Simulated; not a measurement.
# Tb2O4, PBE +U: a self-consistent calculation at fixed positions

Program: an electronic-structure code (development build), plane waves with its own PAW datasets. The cell is a known structure type with other elements put in, at an estimated volume. It was generated, and needn't be a real material.

## Input

Lengths are in Å, energies in eV and positions fractional. Keys for the starting density, mixing and convergence are left out.

```yaml
crystal:
  lattice:
    - [2.60044374, 2.60044374, 0.0]
    - [-2.60044374, 2.60044374, 0.0]
    - [0.0, 0.0, 5.20088748]
  symmetry: { detect: false, time_reversal: true }
  atoms:
    - { symbol: Tb, position: [0.0, 0.0, 0.0], spin: 7.0 }
    - { symbol: Tb, position: [0.5, 0.5, 0.5], spin: -7.0 }
    - { symbol: O, position: [0.5, 0.0, 0.25] }
    - { symbol: O, position: [0.0, 0.5, 0.75] }
    - { symbol: O, position: [0.5, 0.0, 0.75] }
    - { symbol: O, position: [0.0, 0.5, 0.25] }
kpoints:
  mp_grid: { grid: [5, 5, 4], shift: [0.0, 0.0, 0.5] }
magnetization:
  spin_polarized: true
scf:
  occupations: { method: fermi_dirac, width: 0.0482 }
  lower_state_search: "off"
hamiltonian:
  pseudopotentials: { kind: paw }
  xc: pbe
  hubbard:
    projectors: all-electron-ortho-atomic
    sites: [{ l: f, u_eff: 6.48, site: 0 }, { l: f, u_eff: 6.48, site: 1 }]
basis:
  ecutwfc: 420
```

## Result

- Free energy: -22161.7021 eV per cell, -3693.6170 eV per atom (its zero depends on the PAW datasets)
- Energy extrapolated to zero smearing: -22161.6874 eV per cell
- Valence electrons: 62
- k-points at the start of the run: 50
- Spin: collinear
- Total spin moment of the cell: about 0.0 μB

Electrons near each atom are the smooth valence density's integral over a sphere (radii in Å: Tb 1.40, O 0.95). The spheres may overlap, only waves up to 11 Å⁻¹ are summed, and the values aren't ionic charges. The spin moments are the program's own, from other spheres that don't overlap.

| Atom | Electrons | Spin moment, μB |
|---|---|---|
| Tb 1 | 16.94 | 6.33 |
| Tb 2 | 16.94 | -6.33 |
| O 3 | 5.74 | 0.00 |
| O 4 | 5.74 | 0.00 |
| O 5 | 5.74 | 0.00 |
| O 6 | 5.74 | 0.00 |

Long-wave Fourier components of the smooth valence density, as its integral over the cell times exp(-iG·r), in electrons:

| h k l | d, Å | Re | Im |
|---|---|---|---|
| 0 1 1 | 3.003 | 22.9 | 0.00 |
| 0 1 -1 | 3.003 | 22.9 | 0.00 |
| 1 0 1 | 3.003 | 22.9 | 0.00 |
| 1 0 -1 | 3.003 | 22.9 | 0.00 |
| 0 0 2 | 2.600 | 3.77 | 0.00 |
| 1 1 0 | 2.600 | 3.77 | 0.00 |
| 1 -1 0 | 2.600 | 3.77 | 0.00 |
| 0 2 0 | 1.839 | 23.9 | 0.00 |
| 1 1 2 | 1.839 | 23.9 | 0.00 |
| 1 1 -2 | 1.839 | 23.9 | 0.00 |
| 1 -1 2 | 1.839 | 23.9 | 0.00 |
| 1 -1 -2 | 1.839 | 23.9 | 0.00 |
| 2 0 0 | 1.839 | 23.9 | 0.00 |
| 0 1 3 | 1.568 | 9.85 | 0.00 |

This state isn't known to be the ground state. An open f shell has many self-consistent states, and a run often ends in a higher one.
